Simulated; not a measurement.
# Sc4Pt6Si4, a composed functional: a self-consistent calculation at fixed positions

Program: an electronic-structure code (development build), plane waves with its own PAW datasets. The cell is strained, with displaced atoms. It was generated, and needn't be a real material.

## Input

Lengths are in Å, energies in eV and positions fractional. Keys for the starting density, mixing and convergence are left out.

```yaml
crystal:
  lattice:
    - [6.363981, 0.076776, -0.103375]
    - [0.104971, 8.694078, 0.108142]
    - [-0.065658, 0.050237, 4.093537]
  atoms:
    - { symbol: Sc, position: [0.394675, 0.168866, 0.999456] }
    - { symbol: Sc, position: [0.608625, 0.826595, 0.999494] }
    - { symbol: Sc, position: [0.893981, 0.329577, 0.002266] }
    - { symbol: Sc, position: [0.103631, 0.673177, 0.996601] }
    - { symbol: Pt, position: [0.192721, 0.41253, 0.496643] }
    - { symbol: Pt, position: [0.812827, 0.580238, 0.498922] }
    - { symbol: Pt, position: [0.688429, 0.088837, 0.492182] }
    - { symbol: Pt, position: [0.305937, 0.913682, 0.499719] }
    - { symbol: Pt, position: [0.0065, 0.998381, 0.998051] }
    - { symbol: Pt, position: [0.504917, 0.5036, 0.007649] }
    - { symbol: Si, position: [0.079506, 0.148347, 0.503501] }
    - { symbol: Si, position: [0.921553, 0.84981, 0.486744] }
    - { symbol: Si, position: [0.573241, 0.351797, 0.485704] }
    - { symbol: Si, position: [0.419066, 0.652764, 0.499621] }
kpoints:
  mp_grid: { grid: [3, 2, 5], shift: [0.0, 0.0, 0.5] }
magnetization:
  spin_polarized: false
scf:
  occupations: { method: fermi_dirac, width: 0.0384 }
  lower_state_search: "off"
hamiltonian:
  pseudopotentials: { kind: paw }
  xc: { exchange: r2scan, correlation: pbe }
basis:
  ecutwfc: 500
```

## Result

- Free energy: -86344.3766 eV per cell, -6167.4555 eV per atom (its zero depends on the PAW datasets)
- Energy extrapolated to zero smearing: -86344.3667 eV per cell
- Valence electrons: 168
- k-points at the start of the run: 16
- Spin: not polarised

Electrons near each atom are the smooth valence density's integral over a sphere (radii in Å: Sc 1.40, Pt 1.40, Si 1.40). The spheres may overlap, only waves up to 11 Å⁻¹ are summed, and the values aren't ionic charges.

| Atom | Electrons |
|---|---|
| Sc 1 | 9.52 |
| Sc 2 | 9.51 |
| Sc 3 | 9.52 |
| Sc 4 | 9.54 |
| Pt 5 | 17.20 |
| Pt 6 | 17.18 |
| Pt 7 | 17.19 |
| Pt 8 | 17.24 |
| Pt 9 | 17.30 |
| Pt 10 | 17.32 |
| Si 11 | 3.94 |
| Si 12 | 3.90 |
| Si 13 | 4.01 |
| Si 14 | 3.93 |

Long-wave Fourier components of the smooth valence density, as its integral over the cell times exp(-iG·r), in electrons:

| h k l | d, Å | Re | Im |
|---|---|---|---|
| 0 1 0 | 8.690 | -0.28 | -0.04 |
| 1 0 0 | 6.360 | 0.36 | -0.45 |
| 1 1 0 | 5.194 | 3.89 | -1.36 |
| 1 -1 0 | 5.073 | 2.96 | -2.04 |
| 0 2 0 | 4.345 | 33.9 | 0.00 |
| 0 0 1 | 4.091 | -3.97 | -1.78 |
| 0 1 1 | 3.738 | -0.27 | 1.79 |
| 0 1 -1 | 3.666 | 0.98 | 0.66 |
| 1 2 0 | 3.630 | 24.0 | 1.54 |
| 1 -2 0 | 3.547 | -22.9 | -1.17 |
| 1 0 -1 | 3.493 | -0.74 | -0.43 |
| 1 0 1 | 3.390 | 0.66 | 1.36 |
| 1 -1 -1 | 3.250 | 25.5 | -0.20 |
| 1 1 -1 | 3.232 | 24.1 | -0.56 |

This state isn't known to be the ground state.
